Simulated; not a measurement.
# Zr4Te4Mn2, PBE: a self-consistent calculation at fixed positions

Program: an electronic-structure code (development build), plane waves with its own PAW datasets. The cell is a known structure type with other elements put in, at an estimated volume. It was generated, and needn't be a real material.

## Input

Lengths are in Å, energies in eV and positions fractional. Keys for the starting density, mixing and convergence are left out.

```yaml
crystal:
  lattice:
    - [0.0, 0.0, 6.229125]
    - [6.948105, 0.0, 0.0]
    - [3.474053, 6.630497, -3.114563]
  atoms:
    - { symbol: Zr, position: [0.14641, 0.18569, 0.29282] }
    - { symbol: Zr, position: [0.85359, 0.81431, 0.70718] }
    - { symbol: Zr, position: [0.35359, 0.47851, 0.70718] }
    - { symbol: Zr, position: [0.64641, 0.52149, 0.29282] }
    - { symbol: Te, position: [0.89905, 0.28505, 0.7981] }
    - { symbol: Te, position: [0.10095, 0.71495, 0.2019] }
    - { symbol: Te, position: [0.60095, 0.08315, 0.2019] }
    - { symbol: Te, position: [0.39905, 0.91685, 0.7981] }
    - { symbol: Mn, position: [0.25, 0.0, 0.0] }
    - { symbol: Mn, position: [0.75, 0.0, 0.0] }
kpoints:
  mp_grid: { grid: [3, 3, 3], shift: [0.0, 0.0, 0.5] }
magnetization:
  spin_polarized: false
scf:
  occupations: { method: fermi_dirac }
  lower_state_search: "off"
hamiltonian:
  pseudopotentials: { kind: paw }
  xc: pbe
basis:
  ecutwfc: 420
```

## Result

- Free energy: -52448.8679 eV per cell, -5244.8868 eV per atom (its zero depends on the PAW datasets)
- Energy extrapolated to zero smearing: -52448.5997 eV per cell
- Valence electrons: 142
- k-points at the start of the run: 8
- Spin: not polarised

Electrons near each atom are the smooth valence density's integral over a sphere (radii in Å: Zr 1.40, Te 1.40, Mn 1.40). The spheres may overlap, only waves up to 11 Å⁻¹ are summed, and the values aren't ionic charges.

| Atom | Electrons |
|---|---|
| Zr 1 | 9.68 |
| Zr 2 | 9.68 |
| Zr 3 | 9.68 |
| Zr 4 | 9.68 |
| Te 5 | 14.22 |
| Te 6 | 14.22 |
| Te 7 | 14.22 |
| Te 8 | 14.22 |
| Mn 9 | 15.03 |
| Mn 10 | 15.03 |

Long-wave Fourier components of the smooth valence density, as its integral over the cell times exp(-iG·r), in electrons:

| h k l | d, Å | Re | Im |
|---|---|---|---|
| 0 0 1 | 6.630 | 33.7 | 0.00 |
| 0 1 0 | 6.154 | 33.5 | 0.00 |
| 0 1 1 | 6.154 | 33.5 | 0.00 |
| 1 -1 0 | 3.800 | -14.4 | 0.00 |
| 1 -1 -2 | 3.800 | 14.4 | 0.00 |
| 1 1 1 | 3.800 | 14.4 | 0.00 |
| 1 1 -1 | 3.800 | -14.4 | 0.00 |
| 0 1 2 | 3.730 | 31.0 | 0.00 |
| 0 1 -1 | 3.730 | 31.0 | 0.00 |
| 0 2 1 | 3.474 | -19.4 | 0.00 |
| 0 0 2 | 3.315 | -33.6 | 0.00 |
| 2 0 -1 | 3.115 | 41.0 | 0.00 |
| 0 2 0 | 3.077 | 16.7 | 0.00 |
| 0 2 2 | 3.077 | 16.7 | 0.00 |

This state isn't known to be the ground state.
